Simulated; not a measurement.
# Sb2Cd2Br2S4, r2SCAN: a self-consistent calculation at fixed positions

Program: an electronic-structure code (development build), plane waves with its own PAW datasets. The cell is a known structure type with other elements put in, then strained and with its atoms displaced. It was generated, and needn't be a real material.

## Input

Lengths are in Å, energies in eV and positions fractional. Keys for the starting density, mixing and convergence are left out.

```yaml
crystal:
  lattice:
    - [-4.8e-05, 3.981283, 0.000133]
    - [6.43869, -1.990719, 3.7e-05]
    - [0.177443, -0.000319, -9.509045]
  atoms:
    - { symbol: Sb, position: [0.290581, 0.551011, 0.298711] }
    - { symbol: Sb, position: [0.747342, 0.426482, 0.714764] }
    - { symbol: Cd, position: [0.034349, 0.996613, 0.493598] }
    - { symbol: Cd, position: [0.868463, 0.984608, 0.018986] }
    - { symbol: Br, position: [0.650968, 0.267513, 0.057138] }
    - { symbol: Br, position: [0.441922, 0.692068, 0.938497] }
    - { symbol: S, position: [0.934957, 0.869277, 0.214837] }
    - { symbol: S, position: [0.005865, 0.138312, 0.73827] }
    - { symbol: S, position: [0.346266, 0.75492, 0.534525] }
    - { symbol: S, position: [0.608932, 0.293577, 0.444372] }
kpoints:
  mp_grid: { grid: [5, 3, 2], shift: [0.0, 0.0, 0.5] }
magnetization:
  spin_polarized: false
scf:
  occupations: { method: fermi_dirac, width: 0.1363 }
  lower_state_search: "off"
hamiltonian:
  pseudopotentials: { kind: paw }
  xc: r2scan
basis:
  ecutwfc: 500
```

## Result

- Free energy: -38746.0011 eV per cell, -3874.6001 eV per atom (its zero depends on the PAW datasets)
- Energy extrapolated to zero smearing: -38745.9987 eV per cell
- Valence electrons: 108
- k-points at the start of the run: 15
- Spin: not polarised

Electrons near each atom are the smooth valence density's integral over a sphere (radii in Å: Sb 1.40, Cd 1.40, Br 1.40, S 1.32). The spheres may overlap, only waves up to 11 Å⁻¹ are summed, and the values aren't ionic charges.

| Atom | Electrons |
|---|---|
| Sb 1 | 12.72 |
| Sb 2 | 12.77 |
| Cd 3 | 18.78 |
| Cd 4 | 19.33 |
| Br 5 | 6.23 |
| Br 6 | 6.25 |
| S 7 | 5.58 |
| S 8 | 5.31 |
| S 9 | 5.34 |
| S 10 | 5.25 |

Long-wave Fourier components of the smooth valence density, as the integral over the cell of the density times exp(-iG·r), in electrons:

| h k l | d, Å | Re | Im |
|---|---|---|---|
| 0 0 1 | 9.509 | -5.19 | -3.19 |
| 0 1 0 | 6.438 | 15.0 | 0.22 |
| 0 1 1 | 5.378 | 14.6 | -0.90 |
| 0 1 -1 | 5.285 | -4.87 | 4.22 |
| 0 0 2 | 4.755 | 19.3 | -2.27 |
| 0 1 2 | 3.859 | 35.6 | -3.00 |
| 1 -1 0 | 3.804 | 19.4 | 8.82 |
| 1 0 0 | 3.804 | 18.4 | 10.8 |
| 0 1 -2 | 3.791 | 44.1 | 10.6 |
| 1 -1 -1 | 3.538 | -12.0 | 19.3 |
| 1 0 1 | 3.538 | -17.5 | 17.9 |
| 1 0 -1 | 3.525 | 8.96 | 16.7 |
| 1 -1 1 | 3.525 | 11.1 | 8.70 |
| 0 2 0 | 3.219 | 28.9 | 5.43 |

This state isn't known to be the ground state.
